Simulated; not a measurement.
# Ag4S2, PBE with spin-orbit coupling: a self-consistent calculation at fixed positions

Program: an electronic-structure code (development build), plane waves with its own PAW datasets. The cell is a known structure type with other elements put in, then strained and with its atoms displaced. It was generated, and needn't be a real material.

## Input

Lengths are in Å, energies in eV and positions fractional. Keys for the starting density, mixing and convergence are left out.

```yaml
crystal:
  lattice:
    - [4.148138, -0.027809, 0.045536]
    - [-0.027572, 4.107483, -0.034897]
    - [0.069996, -0.054103, 6.371704]
  atoms:
    - { symbol: Ag, position: [0.254373, 0.756705, 0.114534] }
    - { symbol: Ag, position: [0.733879, 0.254037, 0.890075] }
    - { symbol: Ag, position: [0.255624, 0.248323, 0.439986] }
    - { symbol: Ag, position: [0.733013, 0.760079, 0.563135] }
    - { symbol: S, position: [0.246504, 0.254987, 0.875665] }
    - { symbol: S, position: [0.747009, 0.757089, 0.121274] }
kpoints:
  mp_grid: { grid: [4, 5, 3], shift: [0.0, 0.0, 0.0] }
magnetization:
  noncollinear: true
  spin_orbit: true
scf:
  occupations: { method: fermi_dirac }
hamiltonian:
  pseudopotentials: { kind: paw_fr }
  xc: pbe
total_charge: 1
basis:
  ecutwfc: 420
```

## Result

- Free energy: -32183.7209 eV per cell, -5363.9535 eV per atom (its zero depends on the PAW datasets)
- Energy extrapolated to zero smearing: -32183.6473 eV per cell
- Valence electrons: 87
- k-points at the start of the run: 31
- Spin: spinor wavefunctions, with every site's spin moment under 0.01 μB

Electrons near each atom are the smooth valence density's integral over a sphere (radii in Å: Ag 1.40, S 1.32). The spheres may overlap, only waves up to 11 Å⁻¹ are summed, and the values aren't ionic charges.

| Atom | Electrons |
|---|---|
| Ag 1 | 18.68 |
| Ag 2 | 18.70 |
| Ag 3 | 17.79 |
| Ag 4 | 17.78 |
| S 5 | 5.88 |
| S 6 | 5.88 |

Long-wave Fourier components of the smooth valence density, as its integral over the cell times exp(-iG·r), in electrons:

| h k l | d, Å | Re | Im |
|---|---|---|---|
| 0 0 1 | 6.370 | 1.42 | 0.00 |
| 1 0 0 | 4.147 | -4.07 | -0.16 |
| 0 1 0 | 4.107 | 1.42 | -0.03 |
| 1 0 1 | 3.511 | -23.4 | -0.52 |
| 0 1 -1 | 3.478 | -12.7 | 0.40 |
| 1 0 -1 | 3.441 | 24.1 | 1.35 |
| 0 1 1 | 3.425 | 11.0 | -0.58 |
| 0 0 2 | 3.185 | 23.1 | -0.48 |
| 1 -1 0 | 2.937 | 4.96 | 0.07 |
| 1 1 0 | 2.899 | -4.99 | -0.06 |
| 1 -1 1 | 2.696 | -35.9 | -1.90 |
| 1 1 1 | 2.642 | 34.6 | -0.17 |
| 1 -1 -1 | 2.640 | -35.1 | -2.84 |
| 1 1 -1 | 2.635 | 36.1 | 0.80 |

This state isn't known to be the ground state.
